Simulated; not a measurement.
# NiSnF6, a composed functional +U: a self-consistent calculation at fixed positions

Program: an electronic-structure code (development build), plane waves with its own PAW datasets. The cell matches entry 1537436 of the Crystallography Open Database, at 1.044 times its volume per atom.

## Input

Lengths are in Å, energies in eV and positions fractional. Keys for the starting density, mixing and convergence are left out.

```yaml
crystal:
  lattice:
    - [2.613565, 4.526824, 0.0]
    - [-2.613565, 4.526824, 0.0]
    - [-2.613565, 1.508938, 4.65457]
  atoms:
    - { symbol: Ni, position: [0.5, 0.0, 0.5] }
    - { symbol: Sn, position: [0.0, 0.0, 0.0] }
    - { symbol: F, position: [0.421, 0.56, 0.249] }
    - { symbol: F, position: [0.019, 0.172, 0.249] }
    - { symbol: F, position: [0.809, 0.77, 0.249] }
    - { symbol: F, position: [0.579, 0.44, 0.751] }
    - { symbol: F, position: [0.981, 0.828, 0.751] }
    - { symbol: F, position: [0.191, 0.23, 0.751] }
kpoints:
  mp_grid: { grid: [4, 5, 4], shift: [0.5, 0.0, 0.0] }
magnetization:
  spin_polarized: false
scf:
  occupations: { method: fermi_dirac, width: 0.0221 }
  lower_state_search: "off"
hamiltonian:
  pseudopotentials: { kind: paw }
  xc:
    exchange: { pbe: { weight: 1.0, kappa: 1.218, mu: 0.2306 } }
    correlation: pbesol
  hubbard:
    projectors: all-electron-ortho-atomic
    sites: [{ species: Ni, l: d, u_eff: 6.32 }]
basis:
  ecutwfc: 420
```

## Result

- Free energy: -16772.6862 eV per cell, -2096.5858 eV per atom (its zero depends on the PAW datasets)
- Energy extrapolated to zero smearing: -16772.6862 eV per cell
- Valence electrons: 74
- k-points at the start of the run: 40
- Spin: not polarised

Electrons near each atom are the smooth valence density's integral over a sphere (radii in Å: Ni 1.38, Sn 1.40, F 0.96). The spheres may overlap, only waves up to 11 Å⁻¹ are summed, and the values aren't ionic charges.

| Atom | Electrons |
|---|---|
| Ni 1 | 16.45 |
| Sn 2 | 12.78 |
| F 3 | 6.68 |
| F 4 | 6.70 |
| F 5 | 6.70 |
| F 6 | 6.68 |
| F 7 | 6.70 |
| F 8 | 6.70 |

Eigenvalues of the Hubbard occupation matrices (for one spin):

- Ni 1 3d: 0.15 1.00 1.00 1.00 1.00

Long-wave Fourier components of the smooth valence density, as its integral over the cell times exp(-iG·r), in electrons:

| h k l | d, Å | Re | Im |
|---|---|---|---|
| 0 0 1 | 4.655 | -4.71 | 0.00 |
| 0 1 1 | 4.306 | 0.94 | 0.00 |
| 1 0 0 | 4.306 | 1.03 | 0.00 |
| 1 1 0 | 4.306 | 0.88 | 0.00 |
| 1 1 1 | 3.798 | 19.8 | 0.00 |
| 0 1 0 | 3.798 | 19.9 | 0.00 |
| 1 0 -1 | 3.798 | 19.8 | 0.00 |
| 0 1 2 | 2.764 | 23.7 | 0.00 |
| 1 0 1 | 2.764 | 23.9 | 0.00 |
| 1 1 -1 | 2.764 | 24.0 | 0.00 |
| 1 2 1 | 2.614 | 6.33 | 0.00 |
| 1 -1 -1 | 2.614 | 6.25 | 0.00 |
| 2 1 0 | 2.614 | 6.24 | 0.00 |
| 1 1 2 | 2.377 | -9.74 | 0.00 |

This state isn't known to be the ground state.
